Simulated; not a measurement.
# Ga2Ru2, HSE06: a self-consistent calculation at fixed positions

Program: an electronic-structure code (development build), plane waves with its own PAW datasets. The cell is a known structure type with other elements put in, at an estimated volume. It was generated, and needn't be a real material.

## Input

Lengths are in Å, energies in eV and positions fractional. Keys for the starting density, mixing and convergence are left out.

```yaml
crystal:
  lattice:
    - [1.66761492, 2.88839327, 0.0]
    - [-1.66761492, 2.88839327, 0.0]
    - [0.0, 0.0, 5.41817563]
  atoms:
    - { symbol: Ga, position: [0.33333, 0.33334, 0.0] }
    - { symbol: Ga, position: [0.66666, 0.66667, 0.5] }
    - { symbol: Ru, position: [0.33333, 0.33334, 0.385], spin: 2.0 }
    - { symbol: Ru, position: [0.66666, 0.66667, 0.885], spin: 2.0 }
kpoints:
  mp_grid: { grid: [4, 4, 2], shift: [0, 0, 0] }
magnetization:
  spin_polarized: true
scf:
  occupations: { method: fermi_dirac }
hamiltonian:
  pseudopotentials: { kind: paw }
  xc: hse06
basis:
  ecutwfc: 420
```

## Result

The hybrid ran on the mesh above. Its free energy and density were then corrected to a 6×6×4 mesh, by adding the change that a PBE run showed between the two meshes.

- Free energy: -19315.6776 eV per cell, -4828.9194 eV per atom (its zero depends on the PAW datasets)
- Valence electrons: 58
- k-points at the start of the run: 8
- Spin: collinear, with every site's spin moment under 0.01 μB

Electrons near each atom are the smooth valence density's integral over a sphere (radii in Å: Ga 1.40, Ru 1.40). The spheres may overlap, only waves up to 11 Å⁻¹ are summed, and the values aren't ionic charges.

| Atom | Electrons |
|---|---|
| Ga 1 | 14.72 |
| Ga 2 | 14.72 |
| Ru 3 | 16.44 |
| Ru 4 | 16.44 |

Long-wave Fourier components of the smooth valence density, as the integral over the cell of the density times exp(-iG·r), in electrons:

| h k l | d, Å | Re | Im |
|---|---|---|---|
| 0 1 0 | 2.888 | -18.4 | 0.00 |
| 1 0 0 | 2.888 | -18.4 | 0.00 |
| 1 1 0 | 2.888 | -18.4 | 0.00 |
| 0 0 2 | 2.709 | 19.4 | 17.6 |
| 0 1 1 | 2.549 | -9.48 | -3.55 |
| 0 1 -1 | 2.549 | 9.48 | -3.55 |
| 1 0 1 | 2.549 | -9.48 | -3.55 |
| 1 0 -1 | 2.549 | 9.48 | -3.55 |
| 1 1 1 | 2.549 | 9.48 | 3.55 |
| 1 1 -1 | 2.549 | -9.48 | 3.55 |
| 0 1 2 | 1.976 | -7.59 | -5.74 |
| 0 1 -2 | 1.976 | -7.59 | 5.74 |
| 1 0 2 | 1.976 | -7.59 | -5.74 |
| 1 0 -2 | 1.976 | -7.59 | 5.74 |

This state isn't known to be the ground state.
